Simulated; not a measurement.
# Li, HSE06: a self-consistent calculation at fixed positions

Program: an electronic-structure code (development build), plane waves with its own PAW datasets. The cell is a known structure type with other elements put in, at an estimated volume. It was generated, and needn't be a real material.

## Input

Lengths are in Å, energies in eV and positions fractional. Keys for the starting density, mixing and convergence are left out.

```yaml
crystal:
  lattice:
    - [-1.529362, 1.529362, 1.261675]
    - [1.529362, -1.529362, 1.261675]
    - [1.529362, 1.529362, -1.261675]
  atoms:
    - { symbol: Li, position: [0.0, 0.0, 0.0] }
kpoints:
  mp_grid: { grid: [6, 6, 5], shift: [0, 0, 0] }
magnetization:
  spin_polarized: false
scf:
  occupations: { method: fermi_dirac }
hamiltonian:
  pseudopotentials: { kind: paw }
  xc: hse06
basis:
  ecutwfc: 420
```

## Result

The hybrid ran on the mesh above. Its free energy and density were then corrected to a 9×9×8 mesh, by adding the change that a PBE run showed between the two meshes.

- Free energy: -204.4014 eV per cell, -204.4014 eV per atom (its zero depends on the PAW datasets)
- Valence electrons: 3
- k-points at the start of the run: 55
- Spin: not polarised

Electrons near each atom are the smooth valence density's integral over a sphere (radii in Å: Li 1.40). The spheres may overlap, only waves up to 11 Å⁻¹ are summed, and the values aren't ionic charges.

| Atom | Electrons |
|---|---|
| Li 1 | 2.93 |

Long-wave Fourier components of the smooth valence density, as its integral over the cell times exp(-iG·r), in electrons:

| h k l | d, Å | Re | Im |
|---|---|---|---|
| 0 0 1 | 2.163 | 1.52 | 0.00 |
| 1 -1 0 | 2.163 | 1.52 | 0.00 |
| 0 1 0 | 1.946 | 1.47 | 0.00 |
| 0 1 -1 | 1.946 | 1.46 | 0.00 |
| 1 0 0 | 1.946 | 1.47 | 0.00 |
| 1 0 -1 | 1.946 | 1.46 | 0.00 |
| 1 -1 1 | 1.529 | 1.26 | 0.00 |
| 1 -1 -1 | 1.529 | 1.26 | 0.00 |
| 1 1 -1 | 1.262 | 1.03 | 0.00 |
| 0 1 1 | 1.203 | 0.97 | 0.00 |
| 0 1 -2 | 1.203 | 0.97 | 0.00 |
| 1 0 1 | 1.203 | 0.97 | 0.00 |
| 1 0 -2 | 1.203 | 0.97 | 0.00 |
| 1 -2 0 | 1.203 | 0.97 | 0.00 |

This state isn't known to be the ground state.
